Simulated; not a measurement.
# Mo2Ni8, r2SCAN: a self-consistent calculation at fixed positions

Program: an electronic-structure code (development build), plane waves with its own PAW datasets. The cell is a slab in vacuum. It was generated, and needn't be a real material.

## Input

Lengths are in Å, energies in eV and positions fractional. Keys for the starting density, mixing and convergence are left out.

```yaml
crystal:
  lattice:
    - [4.529374, 0.0, 0.0]
    - [-0.707029, 4.503458, 0.0]
    - [0.0, 0.0, 22.4500716]
  atoms:
    - { symbol: Mo, position: [0.204409, 0.833338, 0.45312917] }
    - { symbol: Mo, position: [0.492936, 0.562164, 0.59453139] }
    - { symbol: Ni, position: [0.841377, 0.554888, 0.37861795] }
    - { symbol: Ni, position: [0.104367, 0.33415, 0.51339934] }
    - { symbol: Ni, position: [0.651076, 0.568243, 0.47508552] }
    - { symbol: Ni, position: [0.924146, 0.3008, 0.62138205] }
    - { symbol: Ni, position: [0.253196, 0.345805, 0.39664038] }
    - { symbol: Ni, position: [0.577574, 0.062087, 0.53807954] }
    - { symbol: Ni, position: [0.723515, 0.050553, 0.42706926] }
    - { symbol: Ni, position: [0.012687, 0.79984, 0.56323857] }
kpoints:
  mp_grid: { grid: [4, 4, 1], shift: [0.5, 0.5, 0.0] }
magnetization:
  spin_polarized: false
scf:
  occupations: { method: fermi_dirac }
  lower_state_search: "off"
hamiltonian:
  pseudopotentials: { kind: paw }
  xc: r2scan
efield:
  axis: 3
  dipole_correction: true
  amplitude: 0.04
basis:
  ecutwfc: 500
```

## Result

- Free energy: -56688.7780 eV per cell, -5668.8778 eV per atom (its zero depends on the PAW datasets)
- Energy extrapolated to zero smearing: -56688.5307 eV per cell
- Valence electrons: 172
- k-points at the start of the run: 8
- Spin: not polarised

Electrons near each atom are the smooth valence density's integral over a sphere (radii in Å: Mo 1.40, Ni 1.38). The spheres may overlap, only waves up to 11 Å⁻¹ are summed, and the values aren't ionic charges.

| Atom | Electrons |
|---|---|
| Mo 1 | 12.62 |
| Mo 2 | 12.39 |
| Ni 3 | 17.51 |
| Ni 4 | 17.70 |
| Ni 5 | 17.80 |
| Ni 6 | 17.37 |
| Ni 7 | 17.53 |
| Ni 8 | 17.69 |
| Ni 9 | 17.68 |
| Ni 10 | 17.68 |

Long-wave Fourier components of the smooth valence density, as the integral over the cell of the density times exp(-iG·r), in electrons:

| h k l | d, Å | Re | Im |
|---|---|---|---|
| 0 0 1 | 22.450 | -150 | -5.15 |
| 0 0 2 | 11.225 | 95.1 | 7.78 |
| 0 0 3 | 7.483 | -31.0 | -6.42 |
| 0 0 4 | 5.612 | -16.9 | 1.31 |
| 0 1 0 | 4.503 | -20.9 | -12.4 |
| 0 0 5 | 4.490 | 35.1 | 5.67 |
| 1 0 0 | 4.475 | 17.3 | 19.0 |
| 0 1 1 | 4.415 | 16.4 | 14.3 |
| 0 1 -1 | 4.415 | 12.2 | 3.28 |
| 1 0 1 | 4.388 | -11.8 | -11.5 |
| 1 0 -1 | 4.388 | -12.6 | -19.0 |
| 0 1 2 | 4.180 | -0.24 | -8.11 |
| 0 1 -2 | 4.180 | 2.71 | 7.91 |
| 1 0 2 | 4.157 | -0.99 | -0.27 |

This state isn't known to be the ground state. Spin polarisation was switched off, and a magnetic state may lie much lower.
